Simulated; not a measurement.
# In2Ge2O7, r2SCAN: a self-consistent calculation at fixed positions

Program: an electronic-structure code (development build), plane waves with its own PAW datasets. The cell is a known structure type with other elements put in, at an estimated volume, with no exact symmetry. It was generated, and needn't be a real material.

## Input

Lengths are in Å, energies in eV and positions fractional. Keys for the starting density, mixing and convergence are left out.

```yaml
crystal:
  lattice:
    - [3.24021671, 4.22517907, 0.05341988]
    - [3.25935543, -4.23967961, -0.02202484]
    - [1.01816235, -0.04361243, -4.67362454]
  atoms:
    - { symbol: In, position: [0.304883, 0.690167, 0.002321] }
    - { symbol: In, position: [0.688908, 0.321342, 0.986198] }
    - { symbol: Ge, position: [0.23, 0.241126, 0.606323] }
    - { symbol: Ge, position: [0.766578, 0.756786, 0.407346] }
    - { symbol: O, position: [0.987722, 0.996381, 0.50296] }
    - { symbol: O, position: [0.400645, 0.406421, 0.272232] }
    - { symbol: O, position: [0.609826, 0.605825, 0.721383] }
    - { symbol: O, position: [0.400699, 0.071496, 0.789025] }
    - { symbol: O, position: [0.930718, 0.59203, 0.21093] }
    - { symbol: O, position: [0.590395, 0.918526, 0.219012] }
    - { symbol: O, position: [0.085474, 0.40666, 0.790682] }
kpoints:
  mp_grid: { grid: [4, 4, 4], shift: [0.5, 0.5, 0.0] }
magnetization:
  spin_polarized: false
scf:
  occupations: { method: fermi_dirac, width: 0.0139 }
  lower_state_search: "off"
hamiltonian:
  pseudopotentials: { kind: paw }
  xc: r2scan
basis:
  ecutwfc: 500
```

## Result

- Free energy: -23809.7502 eV per cell, -2164.5227 eV per atom (its zero depends on the PAW datasets)
- Energy extrapolated to zero smearing: -23809.7502 eV per cell
- Valence electrons: 96
- k-points at the start of the run: 32
- Spin: not polarised

Electrons near each atom are the smooth valence density's integral over a sphere (radii in Å: In 1.40, Ge 1.40, O 0.95). The spheres may overlap, only waves up to 11 Å⁻¹ are summed, and the values aren't ionic charges.

| Atom | Electrons |
|---|---|
| In 1 | 11.87 |
| In 2 | 11.76 |
| Ge 3 | 15.89 |
| Ge 4 | 16.28 |
| O 5 | 5.99 |
| O 6 | 5.91 |
| O 7 | 6.02 |
| O 8 | 5.92 |
| O 9 | 5.91 |
| O 10 | 5.88 |
| O 11 | 5.99 |

Long-wave Fourier components of the smooth valence density, as its integral over the cell times exp(-iG·r), in electrons:

| h k l | d, Å | Re | Im |
|---|---|---|---|
| 0 1 0 | 5.085 | -9.81 | 1.06 |
| 1 0 0 | 5.082 | -7.22 | -0.14 |
| 0 0 1 | 4.678 | -0.92 | 1.44 |
| 1 -1 0 | 4.232 | 14.4 | 0.01 |
| 0 1 1 | 3.794 | 5.36 | -0.32 |
| 1 0 1 | 3.744 | 3.76 | -1.34 |
| 1 0 -1 | 3.202 | -25.0 | -1.72 |
| 1 1 0 | 3.179 | -15.0 | -0.42 |
| 0 1 -1 | 3.174 | -26.6 | -0.87 |
| 1 -1 -1 | 3.166 | -35.3 | -1.81 |
| 1 -1 1 | 3.111 | -34.5 | -0.16 |
| 1 1 1 | 2.928 | 32.6 | -0.89 |
| 1 -2 0 | 2.579 | 8.43 | 0.96 |
| 2 -1 0 | 2.578 | 11.8 | 1.68 |

This state isn't known to be the ground state.
